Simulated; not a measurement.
# SrPdSn3, HSE06: a self-consistent calculation at fixed positions

Program: an electronic-structure code (development build), plane waves with its own PAW datasets. The cell matches entry 1523463 of the Crystallography Open Database, at 0.989 times its volume per atom.

## Input

Lengths are in Å, energies in eV and positions fractional. Keys for the starting density, mixing and convergence are left out.

```yaml
crystal:
  lattice:
    - [-2.38602754, 2.38602754, 5.59396435]
    - [2.38602754, -2.38602754, 5.59396435]
    - [2.38602754, 2.38602754, -5.59396435]
  atoms:
    - { symbol: Sr, position: [0.0, 0.0, 0.0] }
    - { symbol: Pd, position: [0.642, 0.642, 0.0], spin: 1.0 }
    - { symbol: Sn, position: [0.745, 0.245, 0.5] }
    - { symbol: Sn, position: [0.245, 0.745, 0.5] }
    - { symbol: Sn, position: [0.409, 0.409, 0.0] }
kpoints:
  mp_grid: { grid: [3, 3, 3], shift: [0, 0, 0] }
magnetization:
  spin_polarized: true
scf:
  occupations: { method: fermi_dirac }
hamiltonian:
  pseudopotentials: { kind: paw }
  xc: hse06
basis:
  ecutwfc: 420
```

## Result

The hybrid ran on the mesh above. Its free energy and density were then corrected to a 4×4×5 mesh, by adding the change that a PBE run showed between the two meshes.

- Free energy: -28610.2777 eV per cell, -5722.0555 eV per atom (its zero depends on the PAW datasets)
- Valence electrons: 70
- k-points at the start of the run: 6
- Spin: collinear, with every site's spin moment under 0.01 μB

Electrons near each atom are the smooth valence density's integral over a sphere (radii in Å: Sr 1.40, Pd 1.40, Sn 1.40). The spheres may overlap, only waves up to 11 Å⁻¹ are summed, and the values aren't ionic charges.

| Atom | Electrons |
|---|---|
| Sr 1 | 7.98 |
| Pd 2 | 17.51 |
| Sn 3 | 12.30 |
| Sn 4 | 12.30 |
| Sn 5 | 12.33 |

Long-wave Fourier components of the smooth valence density, as its integral over the cell times exp(-iG·r), in electrons:

| h k l | d, Å | Re | Im |
|---|---|---|---|
| 1 1 -1 | 5.594 | -14.2 | -6.28 |
| 0 1 0 | 4.389 | -11.6 | 5.68 |
| 0 1 -1 | 4.389 | -11.6 | 5.68 |
| 1 0 0 | 4.389 | -11.6 | 5.68 |
| 1 0 -1 | 4.389 | -11.6 | 5.68 |
| 0 0 1 | 3.374 | 8.91 | 0.00 |
| 1 -1 0 | 3.374 | 8.91 | 0.00 |
| 1 2 -2 | 2.938 | 15.9 | -2.79 |
| 1 2 -1 | 2.938 | 15.9 | -2.78 |
| 2 1 -2 | 2.938 | 15.9 | -2.79 |
| 2 1 -1 | 2.938 | 15.9 | -2.78 |
| 0 2 -1 | 2.889 | 20.9 | -2.92 |
| 1 1 0 | 2.889 | 20.9 | -2.91 |
| 1 1 -2 | 2.889 | 20.9 | -2.91 |

This state isn't known to be the ground state.
